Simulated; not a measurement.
# Ce4As4Rh4, PBE: a self-consistent calculation at fixed positions

Program: an electronic-structure code (development build), plane waves with its own PAW datasets. The cell is disordered. It was generated, and needn't be a real material.

## Input

Lengths are in Å, energies in eV and positions fractional. Keys for the starting density, mixing and convergence are left out.

```yaml
crystal:
  lattice:
    - [7.375726, -0.357241, 0.93474]
    - [-0.916517, 6.155128, 0.635169]
    - [-0.463113, 0.287851, 5.899362]
  atoms:
    - { symbol: Ce, position: [0.72215, 0.789587, 0.537808] }
    - { symbol: Ce, position: [0.669083, 0.511038, 0.116318] }
    - { symbol: Ce, position: [0.056193, 0.203569, 0.862528] }
    - { symbol: Ce, position: [0.334395, 0.685977, 0.83342] }
    - { symbol: As, position: [0.992885, 0.151964, 0.345641] }
    - { symbol: As, position: [0.015417, 0.557629, 0.531422] }
    - { symbol: As, position: [0.98156, 0.750462, 0.858375] }
    - { symbol: As, position: [0.681786, 0.079553, 0.042253] }
    - { symbol: Rh, position: [0.140336, 0.84095, 0.202344] }
    - { symbol: Rh, position: [0.323007, 0.508298, 0.39093] }
    - { symbol: Rh, position: [0.473548, 0.273107, 0.781398] }
    - { symbol: Rh, position: [0.286231, 0.076431, 0.492222] }
kpoints:
  mp_grid: { grid: [3, 3, 3], shift: [0.5, 0.5, 0.0] }
magnetization:
  spin_polarized: false
scf:
  occupations: { method: fermi_dirac }
  lower_state_search: "off"
hamiltonian:
  pseudopotentials: { kind: paw }
  xc: pbe
basis:
  ecutwfc: 420
```

## Result

- Free energy: -71342.5970 eV per cell, -5945.2164 eV per atom (its zero depends on the PAW datasets)
- Energy extrapolated to zero smearing: -71342.2503 eV per cell
- Valence electrons: 176
- k-points at the start of the run: 14
- Spin: not polarised

Electrons near each atom are the smooth valence density's integral over a sphere (radii in Å: Ce 1.40, As 1.40, Rh 1.40). The spheres may overlap, only waves up to 11 Å⁻¹ are summed, and the values aren't ionic charges.

| Atom | Electrons |
|---|---|
| Ce 1 | 9.47 |
| Ce 2 | 9.45 |
| Ce 3 | 9.51 |
| Ce 4 | 9.51 |
| As 5 | 14.21 |
| As 6 | 14.38 |
| As 7 | 14.50 |
| As 8 | 14.07 |
| Rh 9 | 16.36 |
| Rh 10 | 16.20 |
| Rh 11 | 16.15 |
| Rh 12 | 16.24 |

Long-wave Fourier components of the smooth valence density, as its integral over the cell times exp(-iG·r), in electrons:

| h k l | d, Å | Re | Im |
|---|---|---|---|
| 1 0 0 | 7.301 | 17.4 | -24.0 |
| 0 1 0 | 6.062 | 3.49 | 1.54 |
| 0 0 1 | 5.831 | -10.1 | -0.49 |
| 1 -1 0 | 5.171 | 7.42 | -15.9 |
| 1 0 1 | 4.736 | -10.7 | 14.6 |
| 0 1 1 | 4.617 | 12.9 | -5.49 |
| 1 0 -1 | 4.396 | -3.62 | 34.6 |
| 1 1 0 | 4.282 | 9.70 | 22.3 |
| 1 -1 -1 | 4.059 | -24.9 | -5.73 |
| 0 1 -1 | 3.883 | 8.46 | 9.83 |
| 1 1 1 | 3.762 | 6.89 | -9.62 |
| 1 -1 1 | 3.703 | 3.58 | -7.22 |
| 2 0 0 | 3.650 | 9.40 | -5.64 |
| 2 -1 0 | 3.428 | -15.9 | -3.61 |

This state isn't known to be the ground state.
